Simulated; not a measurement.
# H6Cs2Bi2, RPBE: a self-consistent calculation at fixed positions

Program: an electronic-structure code (development build), plane waves with its own PAW datasets. The cell is a slab in vacuum. It was generated, and needn't be a real material.

## Input

Lengths are in Å, energies in eV and positions fractional. Keys for the starting density, mixing and convergence are left out.

```yaml
crystal:
  lattice:
    - [5.432388, 0.0, 0.0]
    - [2.554874, 7.843228, 0.0]
    - [0.0, 0.0, 22.27543239]
  atoms:
    - { symbol: H, position: [0.093469, 0.638803, 0.38781852] }
    - { symbol: H, position: [0.887202, 0.34919, 0.53005009] }
    - { symbol: Cs, position: [0.790224, 0.769387, 0.52773468] }
    - { symbol: Cs, position: [0.181102, 0.229665, 0.38158631] }
    - { symbol: H, position: [0.276258, 0.831973, 0.44982759] }
    - { symbol: H, position: [0.676646, 0.154817, 0.58968544] }
    - { symbol: H, position: [0.698372, 0.169852, 0.47340107] }
    - { symbol: H, position: [0.285654, 0.820302, 0.61841369] }
    - { symbol: Bi, position: [0.225405, 0.771922, 0.39153485] }
    - { symbol: Bi, position: [0.747111, 0.206957, 0.52958445] }
kpoints:
  mp_grid: { grid: [4, 3, 1], shift: [0.5, 0.0, 0.0] }
magnetization:
  spin_polarized: false
scf:
  occupations: { method: methfessel_paxton, width: 0.0729 }
  lower_state_search: "off"
hamiltonian:
  pseudopotentials: { kind: paw }
  xc: rpbe
efield:
  axis: 3
  dipole_correction: true
basis:
  ecutwfc: 420
```

## Result

- Free energy: -36270.0639 eV per cell, -3627.0064 eV per atom (its zero depends on the PAW datasets)
- Energy extrapolated to zero smearing: -36270.0644 eV per cell
- Valence electrons: 54
- k-points at the start of the run: 6
- Spin: not polarised

Electrons near each atom are the smooth valence density's integral over a sphere (radii in Å: H 0.66, Cs 1.40, Bi 1.40). The spheres may overlap, only waves up to 11 Å⁻¹ are summed, and the values aren't ionic charges.

| Atom | Electrons |
|---|---|
| H 1 | 0.82 |
| H 2 | 0.73 |
| Cs 3 | 6.70 |
| Cs 4 | 6.68 |
| H 5 | 0.86 |
| H 6 | 0.77 |
| H 7 | 0.98 |
| H 8 | 0.54 |
| Bi 9 | 13.50 |
| Bi 10 | 13.77 |

Long-wave Fourier components of the smooth valence density, as its integral over the cell times exp(-iG·r), in electrons:

| h k l | d, Å | Re | Im |
|---|---|---|---|
| 0 0 1 | 22.275 | -46.3 | -10.6 |
| 0 0 2 | 11.138 | 27.5 | 13.6 |
| 0 1 0 | 7.843 | 8.15 | 1.24 |
| 0 0 3 | 7.425 | -7.66 | -6.80 |
| 0 1 1 | 7.398 | -1.99 | -0.03 |
| 0 1 -1 | 7.398 | -12.4 | 0.58 |
| 0 1 2 | 6.413 | -4.09 | -3.92 |
| 0 1 -2 | 6.413 | 13.7 | -4.23 |
| 0 0 4 | 5.569 | -4.61 | -6.03 |
| 0 1 3 | 5.392 | 7.86 | 8.79 |
| 0 1 -3 | 5.392 | -12.3 | 7.74 |
| 1 0 0 | 5.165 | 5.84 | -0.14 |
| 1 1 0 | 5.100 | 15.5 | 2.57 |
| 1 0 1 | 5.032 | -18.6 | -7.05 |

This state isn't known to be the ground state.
